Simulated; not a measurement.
# CeCo2B2, PBE: a self-consistent calculation at fixed positions

Program: an electronic-structure code (development build), plane waves with its own PAW datasets. The cell is a known structure type with other elements put in, then strained and with its atoms displaced. It was generated, and needn't be a real material.

## Input

Lengths are in Å, energies in eV and positions fractional. Keys for the starting density, mixing and convergence are left out.

```yaml
crystal:
  lattice:
    - [-0.013318, 3.536759, 0.012206]
    - [3.631128, -0.013318, 0.024915]
    - [1.773711, 1.744479, -5.156377]
  atoms:
    - { symbol: Ce, position: [0.995866, 0.013728, 0.008058] }
    - { symbol: Co, position: [0.748838, 0.225535, 0.531512] }
    - { symbol: Co, position: [0.234666, 0.758378, 0.496717] }
    - { symbol: B, position: [0.370619, 0.383501, 0.25175] }
    - { symbol: B, position: [0.58267, 0.606037, 0.753163] }
kpoints:
  mp_grid: { grid: [5, 5, 4], shift: [0.0, 0.5, 0.5] }
magnetization:
  spin_polarized: false
scf:
  occupations: { method: fermi_dirac }
  lower_state_search: "off"
hamiltonian:
  pseudopotentials: { kind: paw }
  xc: pbe
basis:
  ecutwfc: 420
```

## Result

- Free energy: -17140.9260 eV per cell, -3428.1852 eV per atom (its zero depends on the PAW datasets)
- Energy extrapolated to zero smearing: -17140.8194 eV per cell
- Valence electrons: 52
- k-points at the start of the run: 50
- Spin: not polarised

Electrons near each atom are the smooth valence density's integral over a sphere (radii in Å: Ce 1.40, Co 1.39, B 1.15). The spheres may overlap, only waves up to 11 Å⁻¹ are summed, and the values aren't ionic charges.

| Atom | Electrons |
|---|---|
| Ce 1 | 9.44 |
| Co 2 | 16.95 |
| Co 3 | 16.94 |
| B 4 | 2.63 |
| B 5 | 2.70 |

Long-wave Fourier components of the smooth valence density, as its integral over the cell times exp(-iG·r), in electrons:

| h k l | d, Å | Re | Im |
|---|---|---|---|
| 0 0 1 | 5.175 | -21.7 | 2.26 |
| 0 1 0 | 3.441 | 5.85 | -0.45 |
| 0 1 1 | 3.412 | 3.58 | -0.82 |
| 1 0 0 | 3.354 | 4.10 | -0.19 |
| 1 0 1 | 3.340 | -0.63 | -0.26 |
| 0 0 2 | 2.587 | 23.4 | -4.27 |
| 1 -1 0 | 2.543 | -17.4 | 0.57 |
| 1 1 1 | 2.524 | -17.7 | -0.32 |
| 0 1 -1 | 2.518 | -0.40 | -0.73 |
| 0 1 2 | 2.484 | 1.81 | -0.23 |
| 1 0 -1 | 2.478 | 5.58 | 0.62 |
| 1 0 2 | 2.461 | 10.2 | -0.79 |
| 1 -1 1 | 2.287 | 22.8 | -1.65 |
| 1 1 0 | 2.281 | 23.7 | 2.07 |

This state isn't known to be the ground state.
